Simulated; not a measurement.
# H2Bi2, LDA: a self-consistent calculation at fixed positions

Program: an electronic-structure code (development build), plane waves with its own PAW datasets. The cell is a known structure type with other elements put in, then strained and with its atoms displaced. It was generated, and needn't be a real material.

## Input

Lengths are in Å, energies in eV and positions fractional. Keys for the starting density, mixing and convergence are left out.

```yaml
crystal:
  lattice:
    - [4.132141, -0.086805, -0.027403]
    - [-2.141246, 3.611073, 0.047778]
    - [-0.039002, 0.056002, 6.035482]
  atoms:
    - { symbol: H, position: [0.014046, 0.962398, 0.003388] }
    - { symbol: H, position: [0.96469, 0.974248, 0.457772] }
    - { symbol: Bi, position: [0.289827, 0.637266, 0.249269] }
    - { symbol: Bi, position: [0.523727, 0.372543, 0.789263] }
kpoints:
  mp_grid: { grid: [5, 5, 3], shift: [0.0, 0.5, 0.0] }
magnetization:
  spin_polarized: false
scf:
  occupations: { method: fermi_dirac, width: 0.1022 }
  lower_state_search: "off"
hamiltonian:
  pseudopotentials: { kind: paw }
  xc: lda
basis:
  ecutwfc: 420
```

## Result

- Free energy: -24199.9962 eV per cell, -6049.9991 eV per atom (its zero depends on the PAW datasets)
- Energy extrapolated to zero smearing: -24199.9617 eV per cell
- Valence electrons: 32
- k-points at the start of the run: 38
- Spin: not polarised

Electrons near each atom are the smooth valence density's integral over a sphere (radii in Å: H 0.66, Bi 1.40). The spheres may overlap, only waves up to 11 Å⁻¹ are summed, and the values aren't ionic charges.

| Atom | Electrons |
|---|---|
| H 1 | 0.51 |
| H 2 | 0.48 |
| Bi 3 | 12.61 |
| Bi 4 | 12.64 |

Long-wave Fourier components of the smooth valence density, as its integral over the cell times exp(-iG·r), in electrons:

| h k l | d, Å | Re | Im |
|---|---|---|---|
| 0 0 1 | 6.034 | 3.14 | -0.62 |
| 1 -1 0 | 3.640 | 1.51 | -0.11 |
| 0 1 0 | 3.565 | -11.0 | 0.67 |
| 1 0 0 | 3.510 | -9.83 | -7.37 |
| 1 -1 -1 | 3.145 | -12.1 | -11.0 |
| 0 1 1 | 3.094 | 10.4 | -1.73 |
| 1 -1 1 | 3.089 | 14.1 | 7.16 |
| 0 1 -1 | 3.045 | -13.0 | -0.94 |
| 1 0 -1 | 3.036 | 6.88 | 5.88 |
| 1 0 1 | 3.032 | -10.7 | -5.78 |
| 0 0 2 | 3.017 | -13.6 | 3.99 |
| 1 -1 -2 | 2.346 | -0.96 | -2.54 |
| 0 1 2 | 2.324 | 9.92 | -2.11 |
| 1 -1 2 | 2.300 | 3.39 | 1.10 |

This state isn't known to be the ground state.
